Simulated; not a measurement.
# Pr8Ge6, PBE: a self-consistent calculation at fixed positions

Program: an electronic-structure code (development build), plane waves with its own PAW datasets. The cell is strained, with displaced atoms. It was generated, and needn't be a real material.

## Input

Lengths are in Å, energies in eV and positions fractional. Keys for the starting density, mixing and convergence are left out.

```yaml
crystal:
  lattice:
    - [-4.764191, 4.758997, 4.556499]
    - [4.64314, -4.703236, 4.379687]
    - [4.454672, 4.393717, -4.500738]
  atoms:
    - { symbol: Pr, position: [0.151129, 0.140126, 0.154263] }
    - { symbol: Pr, position: [0.892546, 0.507003, 0.010474] }
    - { symbol: Pr, position: [0.506655, 0.006554, 0.344197] }
    - { symbol: Pr, position: [0.981939, 0.85303, 0.490314] }
    - { symbol: Pr, position: [0.359066, 0.492152, 0.024168] }
    - { symbol: Pr, position: [0.649809, 0.647722, 0.643636] }
    - { symbol: Pr, position: [0.970546, 0.363114, 0.482813] }
    - { symbol: Pr, position: [0.499544, 0.003437, 0.853199] }
    - { symbol: Ge, position: [0.248271, 0.616428, 0.352181] }
    - { symbol: Ge, position: [0.399022, 0.272042, 0.686557] }
    - { symbol: Ge, position: [0.742351, 0.852761, 0.110199] }
    - { symbol: Ge, position: [0.143284, 0.761079, 0.888428] }
    - { symbol: Ge, position: [0.608109, 0.378326, 0.240499] }
    - { symbol: Ge, position: [0.856645, 0.124153, 0.729952] }
kpoints:
  mp_grid: { grid: [3, 3, 3], shift: [0.5, 0.5, 0.0] }
magnetization:
  spin_polarized: false
scf:
  occupations: { method: fermi_dirac }
  lower_state_search: "off"
hamiltonian:
  pseudopotentials: { kind: paw }
  xc: pbe
basis:
  ecutwfc: 420
```

## Result

- Free energy: -81252.0952 eV per cell, -5803.7211 eV per atom (its zero depends on the PAW datasets)
- Energy extrapolated to zero smearing: -81250.4333 eV per cell
- Valence electrons: 188
- k-points at the start of the run: 14
- Spin: not polarised

Electrons near each atom are the smooth valence density's integral over a sphere (radii in Å: Pr 1.40, Ge 1.40). The spheres may overlap, only waves up to 11 Å⁻¹ are summed, and the values aren't ionic charges.

| Atom | Electrons |
|---|---|
| Pr 1 | 10.44 |
| Pr 2 | 10.47 |
| Pr 3 | 10.47 |
| Pr 4 | 10.44 |
| Pr 5 | 10.50 |
| Pr 6 | 10.43 |
| Pr 7 | 10.44 |
| Pr 8 | 10.43 |
| Ge 9 | 13.04 |
| Ge 10 | 12.94 |
| Ge 11 | 12.97 |
| Ge 12 | 13.03 |
| Ge 13 | 13.08 |
| Ge 14 | 13.00 |

Long-wave Fourier components of the smooth valence density, as the integral over the cell of the density times exp(-iG·r), in electrons:

| h k l | d, Å | Re | Im |
|---|---|---|---|
| 1 -1 0 | 6.669 | -0.99 | -1.47 |
| 1 0 -1 | 6.453 | 0.06 | -5.94 |
| 1 0 0 | 6.423 | -3.62 | 2.38 |
| 0 1 -1 | 6.353 | -3.97 | -3.92 |
| 0 1 0 | 6.286 | -2.97 | 1.02 |
| 0 0 1 | 6.233 | 6.02 | -3.26 |
| 1 -1 1 | 4.568 | 3.25 | -3.57 |
| 1 -1 -1 | 4.540 | -0.68 | -2.89 |
| 1 1 -1 | 4.467 | -2.89 | 1.69 |
| 2 -1 0 | 3.831 | -11.4 | 18.1 |
| 2 -1 -1 | 3.829 | -7.44 | 22.2 |
| 1 -2 1 | 3.766 | -5.27 | -14.6 |
| 2 0 -1 | 3.759 | 5.93 | -15.3 |
| 1 -2 0 | 3.744 | 3.54 | 12.5 |

This state isn't known to be the ground state. Spin polarisation was switched off, and a magnetic state may lie much lower.
